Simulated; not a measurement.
# Os2Ga4, r2SCAN: a self-consistent calculation at fixed positions

Program: an electronic-structure code (development build), plane waves with its own PAW datasets. The cell is strained, with displaced atoms. It was generated, and needn't be a real material.

## Input

Lengths are in Å, energies in eV and positions fractional. Keys for the starting density, mixing and convergence are left out.

```yaml
crystal:
  lattice:
    - [-0.008943, 4.641109, -0.034332]
    - [0.040923, -2.352232, 4.453329]
    - [4.143473, 2.312779, 0.017181]
  atoms:
    - { symbol: Os, position: [0.063916, 0.015728, 0.007427] }
    - { symbol: Os, position: [0.340485, 0.512459, 0.477848] }
    - { symbol: Ga, position: [0.613812, 0.964605, 0.645581] }
    - { symbol: Ga, position: [0.313094, 0.007829, 0.42618] }
    - { symbol: Ga, position: [0.628104, 0.570198, 0.77533] }
    - { symbol: Ga, position: [0.961154, 0.543487, 0.099413] }
kpoints:
  mp_grid: { grid: [5, 4, 4], shift: [0.0, 0.0, 0.0] }
magnetization:
  spin_polarized: false
scf:
  occupations: { method: gaussian, width: 0.0368 }
  lower_state_search: "off"
hamiltonian:
  pseudopotentials: { kind: paw }
  xc: r2scan
basis:
  ecutwfc: 500
```

## Result

- Free energy: -37953.3960 eV per cell, -6325.5660 eV per atom (its zero depends on the PAW datasets)
- Energy extrapolated to zero smearing: -37953.3956 eV per cell
- Valence electrons: 84
- k-points at the start of the run: 42
- Spin: not polarised

Electrons near each atom are the smooth valence density's integral over a sphere (radii in Å: Os 1.40, Ga 1.40). The spheres may overlap, only waves up to 11 Å⁻¹ are summed, and the values aren't ionic charges.

| Atom | Electrons |
|---|---|
| Os 1 | 15.11 |
| Os 2 | 15.29 |
| Ga 3 | 13.05 |
| Ga 4 | 12.71 |
| Ga 5 | 12.70 |
| Ga 6 | 12.61 |

Long-wave Fourier components of the smooth valence density, as its integral over the cell times exp(-iG·r), in electrons:

| h k l | d, Å | Re | Im |
|---|---|---|---|
| 0 1 0 | 4.435 | 1.15 | 9.09 |
| 0 0 1 | 4.147 | -5.52 | 5.68 |
| 1 -1 0 | 3.718 | 6.98 | -3.54 |
| 1 -1 1 | 3.686 | -2.50 | -3.97 |
| 1 0 1 | 3.673 | 14.3 | -4.29 |
| 1 0 0 | 3.660 | -4.59 | -6.48 |
| 0 1 1 | 3.055 | -7.79 | 1.00 |
| 0 1 -1 | 3.005 | 0.44 | -0.67 |
| 1 -2 0 | 2.413 | -3.84 | -3.24 |
| 1 -2 1 | 2.392 | 10.6 | -0.78 |
| 1 1 1 | 2.382 | 5.13 | -3.25 |
| 1 1 0 | 2.366 | -5.53 | -8.50 |
| 2 -1 1 | 2.320 | -0.41 | -0.09 |
| 1 -1 -1 | 2.310 | 11.0 | -16.5 |

This state isn't known to be the ground state.
